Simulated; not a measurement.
# Ag6K2Te4, r2SCAN: a self-consistent calculation at fixed positions

Program: an electronic-structure code (development build), plane waves with its own PAW datasets. The cell is disordered. It was generated, and needn't be a real material.

## Input

Lengths are in Å, energies in eV and positions fractional. Keys for the starting density, mixing and convergence are left out.

```yaml
crystal:
  lattice:
    - [8.104035, -0.546622, -0.454187]
    - [0.379902, 6.697293, -0.188318]
    - [0.459951, -0.222698, 6.788174]
  atoms:
    - { symbol: Ag, position: [0.182628, 0.780616, 0.950482] }
    - { symbol: Ag, position: [0.733486, 0.825599, 0.016623] }
    - { symbol: Ag, position: [0.218583, 0.317336, 0.61763] }
    - { symbol: Ag, position: [0.283596, 0.746108, 0.522563] }
    - { symbol: K, position: [0.481547, 0.432686, 0.980311] }
    - { symbol: K, position: [0.826537, 0.170893, 0.695938] }
    - { symbol: Te, position: [0.927579, 0.654803, 0.663315] }
    - { symbol: Te, position: [0.112669, 0.460798, 0.230349] }
    - { symbol: Ag, position: [0.619053, 0.566011, 0.443081] }
    - { symbol: Ag, position: [0.317478, 0.080018, 0.249675] }
    - { symbol: Te, position: [0.798087, 0.236789, 0.211785] }
    - { symbol: Te, position: [0.988826, 0.887892, 0.317682] }
kpoints:
  mp_grid: { grid: [3, 3, 3], shift: [0.5, 0.0, 0.5] }
magnetization:
  spin_polarized: false
scf:
  occupations: { method: gaussian, width: 0.1596 }
  lower_state_search: "off"
hamiltonian:
  pseudopotentials: { kind: paw }
  xc: r2scan
basis:
  ecutwfc: 500
```

## Result

- Free energy: -76685.1691 eV per cell, -6390.4308 eV per atom (its zero depends on the PAW datasets)
- Energy extrapolated to zero smearing: -76685.1410 eV per cell
- Valence electrons: 196
- k-points at the start of the run: 14
- Spin: not polarised

Electrons near each atom are the smooth valence density's integral over a sphere (radii in Å: Ag 1.40, K 1.40, Te 1.40). The spheres may overlap, only waves up to 11 Å⁻¹ are summed, and the values aren't ionic charges.

| Atom | Electrons |
|---|---|
| Ag 1 | 17.92 |
| Ag 2 | 17.90 |
| Ag 3 | 17.87 |
| Ag 4 | 17.93 |
| K 5 | 7.85 |
| K 6 | 7.86 |
| Te 7 | 14.10 |
| Te 8 | 14.08 |
| Ag 9 | 17.89 |
| Ag 10 | 17.90 |
| Te 11 | 14.10 |
| Te 12 | 14.07 |

Long-wave Fourier components of the smooth valence density, as the integral over the cell of the density times exp(-iG·r), in electrons:

| h k l | d, Å | Re | Im |
|---|---|---|---|
| 1 0 0 | 8.134 | 23.9 | -19.4 |
| 0 0 1 | 6.796 | -15.5 | -26.2 |
| 0 1 0 | 6.700 | -10.0 | 26.0 |
| 1 0 1 | 5.250 | 1.88 | 16.7 |
| 1 -1 0 | 5.193 | 6.20 | -10.2 |
| 1 0 -1 | 5.181 | -2.42 | 13.2 |
| 1 1 0 | 5.150 | 6.21 | 7.60 |
| 0 1 -1 | 4.912 | 32.9 | 19.8 |
| 0 1 1 | 4.641 | 8.22 | -9.40 |
| 1 -1 1 | 4.235 | -13.5 | 1.70 |
| 1 1 -1 | 4.176 | 8.61 | 21.4 |
| 2 0 0 | 4.067 | -47.8 | -5.01 |
| 1 1 1 | 4.037 | -14.4 | 16.3 |
| 1 -1 -1 | 4.025 | 0.50 | 2.30 |

This state isn't known to be the ground state.
